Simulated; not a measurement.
# S2, r2SCAN: a self-consistent calculation at fixed positions

Program: an electronic-structure code (development build), plane waves with its own PAW datasets. The system is an isolated atom, molecule or cluster in a periodic box.

## Input

Lengths are in Å, energies in eV and positions fractional. Keys for the starting density, mixing and convergence are left out.

```yaml
crystal:
  lattice:
    - [10.519555, 0.0, 0.0]
    - [0.0, 11.644442, 0.0]
    - [0.0, 0.0, 10.376175]
  atoms:
    - { symbol: S, position: [0.433918, 0.834996, 0.02026] }
    - { symbol: S, position: [0.47736, 0.69012, 0.131786] }
kpoints:
  mp_grid: { grid: [1, 1, 1], shift: [0.0, 0.0, 0.0] }
magnetization:
  spin_polarized: false
scf:
  occupations: { method: gaussian, width: 0.2631 }
  lower_state_search: "off"
hamiltonian:
  pseudopotentials: { kind: paw }
  xc: r2scan
basis:
  ecutwfc: 500
```

## Result

- Free energy: -1809.4704 eV per cell, -904.7352 eV per atom (its zero depends on the PAW datasets)
- Energy extrapolated to zero smearing: -1809.3220 eV per cell
- Valence electrons: 12
- k-points at the start of the run: 1
- Spin: not polarised

Electrons near each atom are the smooth valence density's integral over a sphere (radii in Å: S 1.32). The spheres may overlap, only waves up to 11 Å⁻¹ are summed, and the values aren't ionic charges.

| Atom | Electrons |
|---|---|
| S 1 | 5.05 |
| S 2 | 5.05 |

Long-wave Fourier components of the smooth valence density, as its integral over the cell times exp(-iG·r), in electrons:

| h k l | d, Å | Re | Im |
|---|---|---|---|
| 0 1 0 | 11.644 | 0.80 | 10.2 |
| 1 0 0 | 10.520 | -10.6 | -3.03 |
| 0 0 1 | 10.376 | 9.29 | -4.81 |
| 1 1 0 | 7.806 | 1.98 | -9.77 |
| 1 -1 0 | 7.806 | -3.07 | 8.21 |
| 0 1 1 | 7.747 | 5.49 | 8.83 |
| 0 1 -1 | 7.747 | -2.85 | 6.77 |
| 1 0 1 | 7.387 | -8.98 | 1.81 |
| 1 0 -1 | 7.387 | -7.34 | -6.92 |
| 1 1 1 | 6.238 | -2.66 | -9.33 |
| 1 1 -1 | 6.238 | 4.82 | -6.00 |
| 1 -1 1 | 6.238 | 0.70 | 5.79 |
| 1 -1 -1 | 6.238 | -7.00 | 6.33 |
| 0 2 0 | 5.822 | -5.82 | 0.93 |

This state isn't known to be the ground state.
